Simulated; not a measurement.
# Mn2O2, r2SCAN: a self-consistent calculation at fixed positions

Program: an electronic-structure code (development build), plane waves with its own PAW datasets. The cell is a known structure type with other elements put in, at an estimated volume. It was generated, and needn't be a real material.

## Input

Lengths are in Å, energies in eV and positions fractional. Keys for the starting density, mixing and convergence are left out.

```yaml
crystal:
  lattice:
    - [2.232437, 2.232437, 0.0]
    - [-2.232437, 2.232437, 0.0]
    - [0.0, 0.0, 4.46487399]
  atoms:
    - { symbol: Mn, position: [0.0, 0.0, 0.0], spin: 5.0 }
    - { symbol: Mn, position: [0.5, 0.5, 0.5], spin: -5.0 }
    - { symbol: O, position: [0.0, 0.0, 0.5] }
    - { symbol: O, position: [0.5, 0.5, 0.0] }
kpoints:
  mp_grid: { grid: [6, 6, 4], shift: [0.5, 0.5, 0.5] }
magnetization:
  spin_polarized: true
scf:
  occupations: { method: fermi_dirac, width: 0.0494 }
hamiltonian:
  pseudopotentials: { kind: paw }
  xc: r2scan
basis:
  ecutwfc: 500
```

## Result

- Free energy: -8947.3306 eV per cell, -2236.8326 eV per atom (its zero depends on the PAW datasets)
- Energy extrapolated to zero smearing: -8947.3306 eV per cell
- Valence electrons: 42
- k-points at the start of the run: 12
- Spin: collinear
- Total spin moment of the cell: about 0.0 μB

Electrons near each atom are the smooth valence density's integral over a sphere (radii in Å: Mn 1.40, O 0.95). The spheres may overlap, only waves up to 11 Å⁻¹ are summed, and the values aren't ionic charges. The spin moments are the program's own, from other spheres that don't overlap.

| Atom | Electrons | Spin moment, μB |
|---|---|---|
| Mn 1 | 14.12 | 4.25 |
| Mn 2 | 14.12 | -4.25 |
| O 3 | 5.71 | -0.09 |
| O 4 | 5.71 | 0.09 |

Long-wave Fourier components of the smooth valence density, as its integral over the cell times exp(-iG·r), in electrons:

| h k l | d, Å | Re | Im |
|---|---|---|---|
| 0 1 1 | 2.578 | 10.7 | 0.00 |
| 0 1 -1 | 2.578 | 10.7 | 0.00 |
| 1 0 1 | 2.578 | 10.7 | 0.00 |
| 1 0 -1 | 2.578 | 10.7 | 0.00 |
| 1 1 0 | 2.232 | 23.9 | 0.00 |
| 1 -1 0 | 2.232 | 23.9 | 0.00 |
| 0 0 2 | 2.232 | 23.9 | 0.00 |
| 0 2 0 | 1.579 | 15.4 | 0.00 |
| 2 0 0 | 1.579 | 15.4 | 0.00 |
| 1 1 2 | 1.579 | 15.5 | 0.00 |
| 1 1 -2 | 1.579 | 15.5 | 0.00 |
| 1 -1 2 | 1.579 | 15.5 | 0.00 |
| 1 -1 -2 | 1.579 | 15.5 | 0.00 |
| 1 2 1 | 1.346 | 6.19 | 0.00 |

This state isn't known to be the ground state.
